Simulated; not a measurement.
# Pa, PBE: a self-consistent calculation at fixed positions

Program: an electronic-structure code (development build), plane waves with its own PAW datasets. The cell is a known structure type with other elements put in, then strained and with its atoms displaced. It was generated, and needn't be a real material.

## Input

Lengths are in Å, energies in eV and positions fractional. Keys for the starting density, mixing and convergence are left out.

```yaml
crystal:
  lattice:
    - [-2.255634, 2.238435, 2.210573]
    - [2.289923, -2.21718, 2.223606]
    - [2.222689, 2.184234, -2.189317]
  atoms:
    - { symbol: Pa, position: [0.002247, 0.008774, 0.000968] }
kpoints:
  mp_grid: { grid: [6, 6, 6], shift: [0.0, 0.5, 0.0] }
magnetization:
  spin_polarized: false
scf:
  occupations: { method: methfessel_paxton, width: 0.0404 }
  lower_state_search: "off"
hamiltonian:
  pseudopotentials: { kind: paw }
  xc: pbe
basis:
  ecutwfc: 420
```

## Result

- Free energy: -13645.9599 eV per cell, -13645.9599 eV per atom (its zero depends on the PAW datasets)
- Energy extrapolated to zero smearing: -13645.9598 eV per cell
- Valence electrons: 13
- k-points at the start of the run: 108
- Spin: not polarised

Electrons near each atom are the smooth valence density's integral over a sphere (radii in Å: Pa 1.40). The spheres may overlap, only waves up to 11 Å⁻¹ are summed, and the values aren't ionic charges.

| Atom | Electrons |
|---|---|
| Pa 1 | 9.49 |

Long-wave Fourier components of the smooth valence density, as its integral over the cell times exp(-iG·r), in electrons:

| h k l | d, Å | Re | Im |
|---|---|---|---|
| 0 1 0 | 3.187 | 5.05 | -0.28 |
| 1 -1 0 | 3.182 | 5.06 | 0.21 |
| 1 0 0 | 3.146 | 4.96 | -0.07 |
| 1 0 -1 | 3.138 | 4.94 | -0.04 |
| 0 0 1 | 3.135 | 4.93 | -0.03 |
| 0 1 -1 | 3.116 | 4.87 | -0.24 |
| 1 -1 -1 | 2.256 | 2.55 | 0.12 |
| 1 1 -1 | 2.217 | 2.45 | -0.15 |
| 1 -1 1 | 2.211 | 2.43 | 0.08 |
| 1 -2 0 | 1.846 | 1.27 | 0.12 |
| 0 1 1 | 1.834 | 1.23 | -0.08 |
| 2 -1 -1 | 1.833 | 1.23 | 0.04 |
| 1 1 0 | 1.825 | 1.20 | -0.08 |
| 2 -1 0 | 1.822 | 1.19 | 0.03 |

This state isn't known to be the ground state.
